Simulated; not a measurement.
# B2I6, r2SCAN: a self-consistent calculation at fixed positions

Program: an electronic-structure code (development build), plane waves with its own PAW datasets. The cell matches entry 1511187 of the Crystallography Open Database, at 1.032 times its volume per atom.

## Input

Lengths are in Å, energies in eV and positions fractional. Keys for the starting density, mixing and convergence are left out.

```yaml
crystal:
  lattice:
    - [3.534699, 6.122274, 0.0]
    - [-3.534699, 6.122274, 0.0]
    - [0.0, 0.0, 7.337053]
  atoms:
    - { symbol: B, position: [0.6667, 0.6666, 0.25] }
    - { symbol: B, position: [0.3334, 0.3333, 0.75] }
    - { symbol: I, position: [0.35498, 0.96175, 0.25] }
    - { symbol: I, position: [0.03825, 0.31673, 0.75] }
    - { symbol: I, position: [0.68327, 0.35498, 0.25] }
    - { symbol: I, position: [0.64502, 0.03825, 0.75] }
    - { symbol: I, position: [0.96175, 0.68327, 0.25] }
    - { symbol: I, position: [0.31673, 0.64502, 0.75] }
kpoints:
  mp_grid: { grid: [3, 3, 3], shift: [0.0, 0.0, 0.0] }
magnetization:
  spin_polarized: false
scf:
  occupations: { method: fermi_dirac }
  lower_state_search: "off"
hamiltonian:
  pseudopotentials: { kind: paw }
  xc: r2scan
basis:
  ecutwfc: 500
```

## Result

- Free energy: -45482.0056 eV per cell, -5685.2507 eV per atom (its zero depends on the PAW datasets)
- Energy extrapolated to zero smearing: -45482.0056 eV per cell
- Valence electrons: 108
- k-points at the start of the run: 10
- Spin: not polarised

Electrons near each atom are the smooth valence density's integral over a sphere (radii in Å: B 1.15, I 1.40). The spheres may overlap, only waves up to 11 Å⁻¹ are summed, and the values aren't ionic charges.

| Atom | Electrons |
|---|---|
| B 1 | 2.72 |
| B 2 | 2.72 |
| I 3 | 15.13 |
| I 4 | 15.13 |
| I 5 | 15.13 |
| I 6 | 15.13 |
| I 7 | 15.13 |
| I 8 | 15.13 |

Long-wave Fourier components of the smooth valence density, as its integral over the cell times exp(-iG·r), in electrons:

| h k l | d, Å | Re | Im |
|---|---|---|---|
| 0 1 0 | 6.122 | -3.80 | 0.00 |
| 1 0 0 | 6.122 | -3.80 | 0.00 |
| 1 1 0 | 6.122 | -3.80 | 0.00 |
| 0 1 1 | 4.701 | 13.2 | 0.00 |
| 0 1 -1 | 4.701 | -13.2 | 0.00 |
| 1 0 1 | 4.701 | 13.2 | 0.00 |
| 1 0 -1 | 4.701 | -13.2 | 0.00 |
| 1 1 1 | 4.701 | -13.2 | 0.00 |
| 1 1 -1 | 4.701 | 13.2 | 0.00 |
| 0 0 2 | 3.668 | -73.5 | 0.00 |
| 1 -1 0 | 3.535 | -29.8 | 0.00 |
| 1 2 0 | 3.535 | -29.8 | 0.00 |
| 2 1 0 | 3.535 | -29.8 | 0.00 |
| 1 -1 1 | 3.184 | -52.7 | 0.00 |

This state isn't known to be the ground state.
